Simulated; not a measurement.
# Na2Cu2Pt, PBE: a self-consistent calculation at fixed positions

Program: an electronic-structure code (development build), plane waves with its own PAW datasets. The cell is a known structure type with other elements put in, at an estimated volume. It was generated, and needn't be a real material.

## Input

Lengths are in Å, energies in eV and positions fractional. Keys for the starting density, mixing and convergence are left out.

```yaml
crystal:
  lattice:
    - [0.0, 3.24431427, 0.0]
    - [4.76921494, 0.0, 0.0]
    - [2.38460697, 1.62215714, -4.98661216]
  atoms:
    - { symbol: Na, position: [0.32, 0.32, 0.36] }
    - { symbol: Na, position: [0.68, 0.68, 0.64] }
    - { symbol: Cu, position: [0.36, 0.86, 0.28], spin: 1, spin_axis: [0.41395, 0.2816, -0.86565] }
    - { symbol: Cu, position: [0.64, 0.14, 0.72], spin: -1, spin_axis: [0.41395, 0.2816, -0.86565] }
    - { symbol: Pt, position: [0.0, 0.0, 0.0] }
kpoints:
  mp_grid: { grid: [6, 4, 4], shift: [0.5, 0.0, 0.5] }
magnetization:
  noncollinear: true
  spin_orbit: false
scf:
  occupations: { method: gaussian, width: 0.0225 }
hamiltonian:
  pseudopotentials: { kind: paw }
  xc: pbe
basis:
  ecutwfc: 420
```

## Result

- Free energy: -28740.4621 eV per cell, -5748.0924 eV per atom (its zero depends on the PAW datasets)
- Energy extrapolated to zero smearing: -28740.4615 eV per cell
- Valence electrons: 74
- k-points at the start of the run: 96 (the crystal's symmetry wasn't imposed)
- Spin: spinor wavefunctions, with every site's spin moment under 0.01 μB

Electrons near each atom are the smooth valence density's integral over a sphere (radii in Å: Na 1.40, Cu 1.40, Pt 1.40). The spheres may overlap, only waves up to 11 Å⁻¹ are summed, and the values aren't ionic charges.

| Atom | Electrons |
|---|---|
| Na 1 | 8.65 |
| Na 2 | 8.65 |
| Cu 3 | 19.53 |
| Cu 4 | 19.53 |
| Pt 5 | 17.77 |

Long-wave Fourier components of the smooth valence density, as its integral over the cell times exp(-iG·r), in electrons:

| h k l | d, Å | Re | Im |
|---|---|---|---|
| 0 0 1 | 4.987 | -1.51 | 0.00 |
| 0 1 0 | 4.303 | 28.6 | 0.00 |
| 0 1 1 | 4.303 | 28.6 | 0.00 |
| 1 0 1 | 3.085 | -13.3 | 0.00 |
| 1 0 0 | 3.085 | -13.3 | 0.00 |
| 0 1 -1 | 2.727 | -2.26 | 0.00 |
| 0 1 2 | 2.727 | -2.26 | 0.00 |
| 1 1 1 | 2.683 | -5.22 | 0.00 |
| 1 -1 0 | 2.683 | -5.22 | 0.00 |
| 0 0 2 | 2.493 | -18.0 | 0.00 |
| 0 2 1 | 2.385 | 45.8 | 0.00 |
| 1 -1 1 | 2.362 | 5.50 | 0.00 |
| 1 1 0 | 2.362 | 5.50 | 0.00 |
| 1 1 2 | 2.362 | 5.50 | 0.00 |

This state isn't known to be the ground state.
